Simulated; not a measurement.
# AsGe, r2SCAN: a self-consistent calculation at fixed positions

Program: an electronic-structure code (development build), plane waves with its own PAW datasets. The cell matches entry 1528444 of the Crystallography Open Database, at 0.976 times its volume per atom.

## Input

Lengths are in Å, energies in eV and positions fractional. Keys for the starting density, mixing and convergence are left out.

```yaml
crystal:
  lattice:
    - [-1.84239803, 1.84239803, 2.89229215]
    - [1.84239803, -1.84239803, 2.89229215]
    - [1.84239803, 1.84239803, -2.89229215]
  atoms:
    - { symbol: As, position: [0.414, 0.414, 0.0] }
    - { symbol: Ge, position: [0.0, 0.0, 0.0] }
kpoints:
  mp_grid: { grid: [6, 6, 7], shift: [0.5, 0.5, 0.0] }
magnetization:
  spin_polarized: false
scf:
  occupations: { method: cold, width: 0.137 }
  lower_state_search: "off"
hamiltonian:
  pseudopotentials: { kind: paw }
  xc: r2scan
basis:
  ecutwfc: 500
```

## Result

- Free energy: -9167.2727 eV per cell, -4583.6363 eV per atom (its zero depends on the PAW datasets)
- Energy extrapolated to zero smearing: -9167.2721 eV per cell
- Valence electrons: 29
- k-points at the start of the run: 75
- Spin: not polarised

Electrons near each atom are the smooth valence density's integral over a sphere (radii in Å: As 1.40, Ge 1.40). The spheres may overlap, only waves up to 11 Å⁻¹ are summed, and the values aren't ionic charges.

| Atom | Electrons |
|---|---|
| As 1 | 14.16 |
| Ge 2 | 12.96 |

Long-wave Fourier components of the smooth valence density, as the integral over the cell of the density times exp(-iG·r), in electrons:

| h k l | d, Å | Re | Im |
|---|---|---|---|
| 0 1 0 | 3.108 | 1.01 | -5.29 |
| 0 1 -1 | 3.108 | 1.01 | -5.29 |
| 1 0 0 | 3.108 | 1.01 | -5.29 |
| 1 0 -1 | 3.108 | 1.01 | -5.29 |
| 1 1 -1 | 2.892 | 14.1 | 8.69 |
| 0 0 1 | 2.606 | 17.9 | 0.00 |
| 1 -1 0 | 2.606 | 17.9 | 0.00 |
| 0 2 -1 | 1.936 | 10.3 | 6.07 |
| 1 1 0 | 1.936 | 10.3 | 6.07 |
| 1 1 -2 | 1.936 | 10.3 | 6.06 |
| 2 0 -1 | 1.936 | 10.3 | 6.07 |
| 1 -1 1 | 1.842 | 13.3 | 0.00 |
| 1 -1 -1 | 1.842 | 13.3 | 0.00 |
| 1 2 -2 | 1.708 | 6.61 | -5.92 |

This state isn't known to be the ground state.
